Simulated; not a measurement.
# TiLiS2, r2SCAN +U: a self-consistent calculation at fixed positions

Program: an electronic-structure code (development build), plane waves with its own PAW datasets. The cell is a crystal's, with a point defect. It was generated, and needn't be a real material.

## Input

Lengths are in Å, energies in eV and positions fractional. Keys for the starting density, mixing and convergence are left out.

```yaml
crystal:
  lattice:
    - [1.770495, 3.075999, -0.003056]
    - [-1.738702, 3.057643, -0.021487]
    - [0.032972, -0.025349, 6.264209]
  atoms:
    - { symbol: Ti, position: [0.009683, 0.991031, 0.003637], spin: 1.0 }
    - { symbol: Li, position: [0.334993, 0.353997, 0.230108] }
    - { symbol: S, position: [0.647495, 0.679459, 0.76464] }
    - { symbol: S, position: [0.993561, 0.007994, 0.482291] }
kpoints:
  mp_grid: { grid: [6, 6, 3], shift: [0.5, 0.5, 0.5] }
magnetization:
  spin_polarized: true
scf:
  occupations: { method: fermi_dirac, width: 0.0451 }
  lower_state_search: "off"
hamiltonian:
  pseudopotentials: { kind: paw }
  xc: r2scan
  hubbard:
    projectors: all-electron-ortho-atomic
    sites: [{ species: Ti, l: d, u: 4.33, j: 0.52 }]
basis:
  ecutwfc: 500
```

## Result

- Free energy: -4518.7767 eV per cell, -1129.6942 eV per atom (its zero depends on the PAW datasets)
- Energy extrapolated to zero smearing: -4518.7739 eV per cell
- Valence electrons: 27
- k-points at the start of the run: 54
- Spin: collinear
- Total spin moment of the cell: about 1.0 μB

Electrons near each atom are the smooth valence density's integral over a sphere (radii in Å: Ti 1.40, Li 1.40, S 1.32). The spheres may overlap, only waves up to 11 Å⁻¹ are summed, and the values aren't ionic charges. The spin moments are the program's own, from other spheres that don't overlap.

| Atom | Electrons | Spin moment, μB |
|---|---|---|
| Ti 1 | 10.74 | 1.29 |
| Li 2 | 3.04 | 0.12 |
| S 3 | 5.34 | -0.28 |
| S 4 | 5.16 | -0.45 |

Eigenvalues of the Hubbard occupation matrices (spin up; spin down):

- Ti 1 3d: 0.13 0.15 0.16 0.86 0.89; 0.06 0.07 0.09 0.11 0.12

Long-wave Fourier components of the smooth valence density, as the integral over the cell of the density times exp(-iG·r), in electrons:

| h k l | d, Å | Re | Im |
|---|---|---|---|
| 0 0 1 | 6.264 | 6.12 | 1.61 |
| 0 0 2 | 3.132 | 5.61 | 0.59 |
| 1 1 0 | 3.067 | 8.09 | -0.71 |
| 1 0 0 | 3.059 | 7.43 | 0.21 |
| 0 1 0 | 3.032 | 7.65 | 1.19 |
| 1 1 -1 | 2.763 | 0.81 | 0.77 |
| 1 0 1 | 2.755 | 1.06 | -1.35 |
| 1 1 1 | 2.745 | 7.92 | -0.89 |
| 1 0 -1 | 2.744 | 7.54 | 0.43 |
| 0 1 -1 | 2.743 | 7.68 | 0.87 |
| 0 1 1 | 2.715 | 1.00 | 0.26 |
| 1 1 -2 | 2.200 | 7.03 | -0.44 |
| 1 0 2 | 2.194 | 7.39 | 0.12 |
| 0 1 -2 | 2.193 | 8.54 | 0.29 |

This state isn't known to be the ground state.
